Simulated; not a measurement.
# Lu, a composed functional: a self-consistent calculation at fixed positions

Program: an electronic-structure code (development build), plane waves with its own PAW datasets. The cell is a known structure type with other elements put in, at an estimated volume. It was generated, and needn't be a real material.

## Input

Lengths are in Å, energies in eV and positions fractional. Keys for the starting density, mixing and convergence are left out.

```yaml
crystal:
  lattice:
    - [-1.925118, 1.925118, 1.925118]
    - [1.925118, -1.925118, 1.925118]
    - [1.925118, 1.925118, -1.925118]
  atoms:
    - { symbol: Lu, position: [0.0, 0.0, 0.0] }
kpoints:
  mp_grid: { grid: [4, 4, 4], shift: [0, 0, 0] }
magnetization:
  spin_polarized: false
scf:
  occupations: { method: fermi_dirac, width: 0.0444 }
hamiltonian:
  pseudopotentials: { kind: paw }
  xc:
    exchange: pbe
    correlation: pbe
    exx: { coeff: 0.45, omega: 0.156 }
basis:
  ecutwfc: 420
```

## Result

The hybrid ran on the mesh above. Its free energy and density were then corrected to a 7×7×7 mesh, by adding the change that a PBE run showed between the two meshes.

- Free energy: -14731.9001 eV per cell, -14731.9001 eV per atom (its zero depends on the PAW datasets)
- Valence electrons: 25
- k-points at the start of the run: 8
- Spin: not polarised

Electrons near each atom are the smooth valence density's integral over a sphere (radii in Å: Lu 1.40). The spheres may overlap, only waves up to 11 Å⁻¹ are summed, and the values aren't ionic charges.

| Atom | Electrons |
|---|---|
| Lu 1 | 22.80 |

Long-wave Fourier components of the smooth valence density, as its integral over the cell times exp(-iG·r), in electrons:

| h k l | d, Å | Re | Im |
|---|---|---|---|
| 0 0 1 | 2.723 | 16.1 | 0.00 |
| 0 1 0 | 2.723 | 16.1 | 0.00 |
| 0 1 -1 | 2.723 | 16.1 | 0.00 |
| 1 0 0 | 2.723 | 16.1 | 0.00 |
| 1 0 -1 | 2.723 | 16.1 | 0.00 |
| 1 -1 0 | 2.723 | 16.1 | 0.00 |
| 1 1 -1 | 1.925 | 12.2 | 0.00 |
| 1 -1 1 | 1.925 | 12.2 | 0.00 |
| 1 -1 -1 | 1.925 | 12.2 | 0.00 |
| 1 1 0 | 1.572 | 9.28 | 0.00 |
| 0 1 1 | 1.572 | 9.28 | 0.00 |
| 0 1 -2 | 1.572 | 9.28 | 0.00 |
| 0 2 -1 | 1.572 | 9.28 | 0.00 |
| 1 0 1 | 1.572 | 9.28 | 0.00 |

A later search on this cell and these settings reached a lower state, so the state above isn't the ground state.
